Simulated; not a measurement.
# Sb2ZnCdBr2Se4, PBE: a self-consistent calculation at fixed positions

Program: an electronic-structure code (development build), plane waves with its own PAW datasets. The cell is a crystal's, with a point defect. It was generated, and needn't be a real material.

## Input

Lengths are in Å, energies in eV and positions fractional. Keys for the starting density, mixing and convergence are left out.

```yaml
crystal:
  lattice:
    - [0.006819, 4.035931, -0.002454]
    - [6.642623, -2.006744, -0.005746]
    - [0.202683, 0.006355, -9.916162]
  atoms:
    - { symbol: Sb, position: [0.277624, 0.56234, 0.313428] }
    - { symbol: Sb, position: [0.724686, 0.436921, 0.680156] }
    - { symbol: Zn, position: [0.025738, 0.005855, 0.988739] }
    - { symbol: Cd, position: [0.992673, 0.9913, 0.490769] }
    - { symbol: Br, position: [0.361801, 0.733166, 0.925422] }
    - { symbol: Br, position: [0.632103, 0.260511, 0.079649] }
    - { symbol: Se, position: [0.346542, 0.703395, 0.551537] }
    - { symbol: Se, position: [0.652842, 0.284272, 0.453781] }
    - { symbol: Se, position: [0.93217, 0.830972, 0.267754] }
    - { symbol: Se, position: [0.07707, 0.164902, 0.734636] }
kpoints:
  mp_grid: { grid: [5, 3, 2], shift: [0.5, 0.5, 0.0] }
magnetization:
  spin_polarized: false
scf:
  occupations: { method: cold, width: 0.1335 }
  lower_state_search: "off"
hamiltonian:
  pseudopotentials: { kind: paw }
  xc: pbe
basis:
  ecutwfc: 420
```

## Result

- Free energy: -51989.2347 eV per cell, -5198.9235 eV per atom (its zero depends on the PAW datasets)
- Energy extrapolated to zero smearing: -51989.2347 eV per cell
- Valence electrons: 140
- k-points at the start of the run: 16
- Spin: not polarised

Electrons near each atom are the smooth valence density's integral over a sphere (radii in Å: Sb 1.40, Zn 1.40, Cd 1.40, Br 1.40, Se 1.40). The spheres may overlap, only waves up to 11 Å⁻¹ are summed, and the values aren't ionic charges.

| Atom | Electrons |
|---|---|
| Sb 1 | 12.96 |
| Sb 2 | 12.99 |
| Zn 3 | 10.80 |
| Cd 4 | 18.76 |
| Br 5 | 5.99 |
| Br 6 | 6.00 |
| Se 7 | 15.07 |
| Se 8 | 15.10 |
| Se 9 | 15.05 |
| Se 10 | 15.00 |

Long-wave Fourier components of the smooth valence density, as its integral over the cell times exp(-iG·r), in electrons:

| h k l | d, Å | Re | Im |
|---|---|---|---|
| 0 0 1 | 9.916 | -40.0 | -0.18 |
| 0 1 0 | 6.644 | 11.1 | 0.40 |
| 0 1 1 | 5.575 | 26.5 | -1.14 |
| 0 1 -1 | 5.466 | -12.9 | -0.63 |
| 0 0 2 | 4.958 | 12.5 | 2.23 |
| 0 1 2 | 4.015 | 16.5 | 4.14 |
| 0 1 -2 | 3.933 | 23.5 | -4.60 |
| 1 0 0 | 3.865 | 23.9 | -1.55 |
| 1 -1 0 | 3.858 | 18.7 | -1.55 |
| 1 0 1 | 3.611 | 3.09 | -3.19 |
| 1 -1 -1 | 3.602 | 7.76 | -1.13 |
| 1 0 -1 | 3.592 | 0.60 | -2.31 |
| 1 -1 1 | 3.589 | 0.56 | -0.65 |
| 0 2 0 | 3.322 | -2.13 | -1.15 |

This state isn't known to be the ground state.
